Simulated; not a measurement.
# AgTlAu2, PBE: a self-consistent calculation at fixed positions

Program: an electronic-structure code (development build), plane waves with its own PAW datasets. The cell is a known structure type with other elements put in, at an estimated volume. It was generated, and needn't be a real material.

## Input

Lengths are in Å, energies in eV and positions fractional. Keys for the starting density, mixing and convergence are left out.

```yaml
crystal:
  lattice:
    - [0.0, 3.557529, 0.0]
    - [3.557529, 0.0, 0.0]
    - [1.778765, 1.778765, -6.906326]
  atoms:
    - { symbol: Ag, position: [0.75, 0.25, 0.5] }
    - { symbol: Tl, position: [0.0, 0.0, 0.0] }
    - { symbol: Au, position: [0.369, 0.369, 0.262] }
    - { symbol: Au, position: [0.631, 0.631, 0.738] }
kpoints:
  mp_grid: { grid: [5, 5, 3], shift: [0.5, 0.5, 0.5] }
magnetization:
  spin_polarized: false
scf:
  occupations: { method: fermi_dirac }
  lower_state_search: "off"
hamiltonian:
  pseudopotentials: { kind: paw }
  xc: pbe
basis:
  ecutwfc: 420
```

## Result

- Free energy: -45331.0081 eV per cell, -11332.7520 eV per atom (its zero depends on the PAW datasets)
- Energy extrapolated to zero smearing: -45330.9900 eV per cell
- Valence electrons: 70
- k-points at the start of the run: 24
- Spin: not polarised

Electrons near each atom are the smooth valence density's integral over a sphere (radii in Å: Ag 1.40, Tl 1.40, Au 1.40). The spheres may overlap, only waves up to 11 Å⁻¹ are summed, and the values aren't ionic charges.

| Atom | Electrons |
|---|---|
| Ag 1 | 18.53 |
| Tl 2 | 11.25 |
| Au 3 | 17.95 |
| Au 4 | 17.95 |

Long-wave Fourier components of the smooth valence density, as its integral over the cell times exp(-iG·r), in electrons:

| h k l | d, Å | Re | Im |
|---|---|---|---|
| 0 0 1 | 6.906 | -8.75 | 0.00 |
| 0 0 2 | 3.453 | -4.20 | 0.00 |
| 0 1 0 | 3.445 | -9.88 | -13.8 |
| 0 1 1 | 3.445 | -9.88 | 13.8 |
| 1 0 0 | 3.445 | -9.88 | 13.8 |
| 1 0 1 | 3.445 | -9.88 | -13.8 |
| 0 1 2 | 2.815 | 23.7 | -12.0 |
| 0 1 -1 | 2.815 | 23.7 | 12.0 |
| 1 0 2 | 2.815 | 23.7 | 12.0 |
| 1 0 -1 | 2.815 | 23.7 | -12.0 |
| 1 -1 0 | 2.516 | 14.2 | 0.00 |
| 1 1 1 | 2.516 | 14.2 | 0.00 |
| 1 1 0 | 2.364 | 13.9 | 0.00 |
| 1 1 2 | 2.364 | 13.9 | 0.00 |

This state isn't known to be the ground state.
